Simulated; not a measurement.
# Cs2F2, PBE with spin-orbit coupling: a self-consistent calculation at fixed positions

Program: an electronic-structure code (development build), plane waves with its own PAW datasets. The cell is strained, with displaced atoms. It was generated, and needn't be a real material.

## Input

Lengths are in Å, energies in eV and positions fractional. Keys for the starting density, mixing and convergence are left out.

```yaml
crystal:
  lattice:
    - [-2.889238, 5.685941, 2.942343]
    - [2.908558, 0.022182, 2.917299]
    - [2.949725, 2.882707, -0.018985]
  atoms:
    - { symbol: Cs, position: [0.013159, 0.993406, 0.002254] }
    - { symbol: Cs, position: [0.494798, 0.483847, 0.990247] }
    - { symbol: F, position: [0.229488, 0.739726, 0.505715] }
    - { symbol: F, position: [0.742392, 0.244817, 0.461279] }
kpoints:
  mp_grid: { grid: [3, 5, 5], shift: [0.5, 0.0, 0.0] }
magnetization:
  noncollinear: true
  spin_orbit: true
scf:
  occupations: { method: fermi_dirac }
hamiltonian:
  pseudopotentials: { kind: paw_fr }
  xc: pbe
basis:
  ecutwfc: 420
```

## Result

- Free energy: -12971.4622 eV per cell, -3242.8655 eV per atom (its zero depends on the PAW datasets)
- Energy extrapolated to zero smearing: -12971.4622 eV per cell
- Valence electrons: 32
- k-points at the start of the run: 38
- Spin: spinor wavefunctions, with every site's spin moment under 0.01 μB

Electrons near each atom are the smooth valence density's integral over a sphere (radii in Å: Cs 1.40, F 0.96). The spheres may overlap, only waves up to 11 Å⁻¹ are summed, and the values aren't ionic charges.

| Atom | Electrons |
|---|---|
| Cs 1 | 6.74 |
| Cs 2 | 6.73 |
| F 3 | 6.70 |
| F 4 | 6.68 |

Long-wave Fourier components of the smooth valence density, as the integral over the cell of the density times exp(-iG·r), in electrons:

| h k l | d, Å | Re | Im |
|---|---|---|---|
| 1 0 0 | 6.686 | 0.56 | -0.74 |
| 0 1 1 | 3.526 | -1.42 | -0.75 |
| 0 1 0 | 3.514 | -0.17 | -0.26 |
| 1 0 1 | 3.482 | 1.18 | -0.53 |
| 0 0 1 | 3.388 | -4.18 | -1.03 |
| 1 1 1 | 3.359 | -4.10 | -2.28 |
| 2 0 0 | 3.343 | -4.28 | -2.41 |
| 1 -1 0 | 3.324 | -4.50 | -1.16 |
| 1 1 0 | 2.933 | 16.7 | 1.77 |
| 1 -1 -1 | 2.924 | 16.6 | -1.39 |
| 2 0 1 | 2.857 | 15.8 | 2.87 |
| 1 0 -1 | 2.706 | -1.87 | -0.08 |
| 2 1 1 | 2.658 | 0.46 | -0.68 |
| 2 -1 0 | 2.629 | -0.70 | -0.46 |

This state isn't known to be the ground state.
